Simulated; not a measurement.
# V2Al2O8, PBE: a self-consistent calculation at fixed positions

Program: an electronic-structure code (development build), plane waves with its own PAW datasets. The cell is a known structure type with other elements put in, then strained and with its atoms displaced. It was generated, and needn't be a real material.

## Input

Lengths are in Å, energies in eV and positions fractional. Keys for the starting density, mixing and convergence are left out.

```yaml
crystal:
  lattice:
    - [0.047326, 3.80347, 0.052893]
    - [5.7902, -1.825688, 0.063307]
    - [1.791997, -0.061412, -6.009579]
  atoms:
    - { symbol: V, position: [0.076369, 0.199668, 0.773539] }
    - { symbol: V, position: [0.876892, 0.77055, 0.228141] }
    - { symbol: Al, position: [0.197506, 0.424411, 0.171437] }
    - { symbol: Al, position: [0.790379, 0.603961, 0.797816] }
    - { symbol: O, position: [0.130183, 0.270992, 0.452269] }
    - { symbol: O, position: [0.853233, 0.728917, 0.520518] }
    - { symbol: O, position: [0.275782, 0.510467, 0.858291] }
    - { symbol: O, position: [0.734893, 0.505527, 0.16803] }
    - { symbol: O, position: [0.038312, 0.117954, 0.13476] }
    - { symbol: O, position: [0.956243, 0.897837, 0.859445] }
    - { symbol: O, position: [0.643725, 0.270005, 0.781533] }
    - { symbol: O, position: [0.355852, 0.700716, 0.21213] }
kpoints:
  mp_grid: { grid: [5, 3, 3], shift: [0.0, 0.5, 0.5] }
magnetization:
  spin_polarized: false
scf:
  occupations: { method: fermi_dirac }
  lower_state_search: "off"
hamiltonian:
  pseudopotentials: { kind: paw }
  xc: pbe
basis:
  ecutwfc: 420
```

## Result

- Free energy: -11447.3843 eV per cell, -953.9487 eV per atom (its zero depends on the PAW datasets)
- Energy extrapolated to zero smearing: -11447.3826 eV per cell
- Valence electrons: 80
- k-points at the start of the run: 23
- Spin: not polarised

Electrons near each atom are the smooth valence density's integral over a sphere (radii in Å: V 1.40, Al 1.40, O 0.95). The spheres may overlap, only waves up to 11 Å⁻¹ are summed, and the values aren't ionic charges.

| Atom | Electrons |
|---|---|
| V 1 | 13.51 |
| V 2 | 13.85 |
| Al 3 | 4.72 |
| Al 4 | 3.80 |
| O 5 | 5.64 |
| O 6 | 5.75 |
| O 7 | 5.82 |
| O 8 | 5.90 |
| O 9 | 5.68 |
| O 10 | 5.81 |
| O 11 | 5.72 |
| O 12 | 5.83 |

Long-wave Fourier components of the smooth valence density, as the integral over the cell of the density times exp(-iG·r), in electrons:

| h k l | d, Å | Re | Im |
|---|---|---|---|
| 0 0 1 | 6.035 | 9.55 | -1.24 |
| 0 1 0 | 5.595 | -4.45 | 0.54 |
| 0 1 1 | 4.804 | 21.1 | 3.64 |
| 0 1 -1 | 3.640 | -19.0 | -3.55 |
| 1 0 0 | 3.635 | 23.6 | 2.59 |
| 1 -1 0 | 3.565 | 24.3 | 2.45 |
| 1 -1 -1 | 3.232 | 6.83 | 2.94 |
| 1 0 1 | 3.203 | 5.98 | -0.37 |
| 1 0 -1 | 3.032 | -5.73 | -1.68 |
| 0 1 2 | 3.020 | 5.66 | 0.63 |
| 0 0 2 | 3.017 | -20.9 | 1.58 |
| 1 -1 1 | 2.929 | -5.59 | 0.01 |
| 0 2 1 | 2.850 | 8.28 | -0.07 |
| 0 2 0 | 2.797 | -19.1 | -5.19 |

This state isn't known to be the ground state.
